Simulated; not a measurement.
# S4Ta2, PBE: a self-consistent calculation at fixed positions

Program: an electronic-structure code (development build), plane waves with its own PAW datasets. The cell is a known structure type with other elements put in, then strained and with its atoms displaced. It was generated, and needn't be a real material.

## Input

Lengths are in Å, energies in eV and positions fractional. Keys for the starting density, mixing and convergence are left out.

```yaml
crystal:
  lattice:
    - [0.20194, 3.800274, 3.959482]
    - [4.021159, 0.271774, 3.889649]
    - [4.145404, 3.854685, 0.147529]
  atoms:
    - { symbol: S, position: [0.581794, 0.628763, 0.655219] }
    - { symbol: S, position: [0.128207, 0.697642, 0.516365] }
    - { symbol: S, position: [0.617797, 0.577713, 0.136413] }
    - { symbol: S, position: [0.647276, 0.061947, 0.68689] }
    - { symbol: Ta, position: [0.981734, 0.021421, 0.018363] }
    - { symbol: Ta, position: [0.229196, 0.231851, 0.308409] }
kpoints:
  mp_grid: { grid: [4, 4, 4], shift: [0.0, 0.5, 0.5] }
magnetization:
  spin_polarized: false
scf:
  occupations: { method: fermi_dirac }
  lower_state_search: "off"
hamiltonian:
  pseudopotentials: { kind: paw }
  xc: pbe
basis:
  ecutwfc: 420
```

## Result

- Free energy: -23467.4732 eV per cell, -3911.2455 eV per atom (its zero depends on the PAW datasets)
- Energy extrapolated to zero smearing: -23467.3818 eV per cell
- Valence electrons: 50
- k-points at the start of the run: 32
- Spin: not polarised

Electrons near each atom are the smooth valence density's integral over a sphere (radii in Å: S 1.32, Ta 1.40). The spheres may overlap, only waves up to 11 Å⁻¹ are summed, and the values aren't ionic charges.

| Atom | Electrons |
|---|---|
| S 1 | 5.16 |
| S 2 | 5.31 |
| S 3 | 5.20 |
| S 4 | 5.18 |
| Ta 5 | 10.78 |
| Ta 6 | 10.72 |

Long-wave Fourier components of the smooth valence density, as its integral over the cell times exp(-iG·r), in electrons:

| h k l | d, Å | Re | Im |
|---|---|---|---|
| 1 1 1 | 4.671 | 5.63 | 1.58 |
| 0 0 1 | 4.433 | 0.56 | -5.09 |
| 1 0 0 | 4.358 | 4.09 | -2.94 |
| 0 1 0 | 4.241 | 6.02 | -3.10 |
| 0 1 1 | 3.971 | -0.79 | 0.04 |
| 1 1 0 | 3.845 | 3.09 | -2.36 |
| 1 0 1 | 3.678 | -3.15 | 1.60 |
| 1 1 2 | 2.819 | 9.86 | -3.86 |
| 1 2 1 | 2.785 | 11.2 | -1.62 |
| 1 0 -1 | 2.740 | 10.8 | 6.77 |
| 2 1 1 | 2.736 | 11.5 | -1.14 |
| 1 -1 0 | 2.592 | 10.8 | 1.56 |
| 0 1 -1 | 2.586 | 9.39 | -1.08 |
| 1 2 2 | 2.455 | 4.69 | -8.96 |

This state isn't known to be the ground state.
